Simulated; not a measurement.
# Ti2O4, PBE0: a self-consistent calculation at fixed positions

Program: an electronic-structure code (development build), plane waves with its own PAW datasets. The cell is strained, with displaced atoms. It was generated, and needn't be a real material.

## Input

Lengths are in Å, energies in eV and positions fractional. Keys for the starting density, mixing and convergence are left out.

```yaml
crystal:
  lattice:
    - [-1.91842349, 1.91294659, 4.83264564]
    - [1.8980638, -1.93534424, 4.83345568]
    - [1.90833486, 1.92525562, -4.84154818]
  atoms:
    - { symbol: Ti, position: [0.03707125, 0.00361643, 0.00764431] }
    - { symbol: Ti, position: [0.73892066, 0.23844718, 0.48182947] }
    - { symbol: O, position: [0.16620558, 0.174602, 0.99290531] }
    - { symbol: O, position: [0.92181599, 0.37448624, 0.47637389] }
    - { symbol: O, position: [0.57318468, 0.0556563, 0.46351669] }
    - { symbol: O, position: [0.8105452, 0.80417625, 0.9743815] }
kpoints:
  mp_grid: { grid: [3, 3, 4], shift: [0, 0, 0] }
magnetization:
  spin_polarized: false
scf:
  occupations: { method: fermi_dirac, width: 0.0229 }
hamiltonian:
  pseudopotentials: { kind: paw }
  xc: pbe0
basis:
  ecutwfc: 420
```

## Result

The hybrid ran on the mesh above. Its free energy and density were then corrected to a 5×5×7 mesh, by adding the change that a PBE run showed between the two meshes.

- Free energy: -7268.7250 eV per cell, -1211.4542 eV per atom (its zero depends on the PAW datasets)
- Valence electrons: 48
- k-points at the start of the run: 19
- Spin: not polarised

Electrons near each atom are the smooth valence density's integral over a sphere (radii in Å: Ti 1.40, O 0.95). The spheres may overlap, only waves up to 11 Å⁻¹ are summed, and the values aren't ionic charges.

| Atom | Electrons |
|---|---|
| Ti 1 | 12.94 |
| Ti 2 | 13.81 |
| O 3 | 6.14 |
| O 4 | 6.01 |
| O 5 | 6.07 |
| O 6 | 5.84 |

Long-wave Fourier components of the smooth valence density, as its integral over the cell times exp(-iG·r), in electrons:

| h k l | d, Å | Re | Im |
|---|---|---|---|
| 1 1 -1 | 4.833 | -1.80 | -2.09 |
| 0 1 -1 | 3.573 | 12.6 | 13.9 |
| 1 0 0 | 3.562 | 11.5 | 11.1 |
| 1 0 -1 | 3.547 | 11.6 | -14.4 |
| 0 1 0 | 3.537 | 13.6 | -13.0 |
| 1 -1 0 | 2.710 | 0.03 | 0.40 |
| 0 0 1 | 2.696 | 0.11 | -1.80 |
| 1 2 -2 | 2.473 | -2.48 | 0.64 |
| 2 1 -2 | 2.464 | -3.18 | -4.22 |
| 2 1 -1 | 2.462 | -2.12 | -1.56 |
| 1 2 -1 | 2.454 | -0.33 | -3.84 |
| 2 2 -2 | 2.417 | 4.77 | -2.57 |
| 0 2 -1 | 2.364 | 4.02 | -0.68 |
| 2 0 -1 | 2.363 | 2.79 | -1.76 |

This state isn't known to be the ground state.
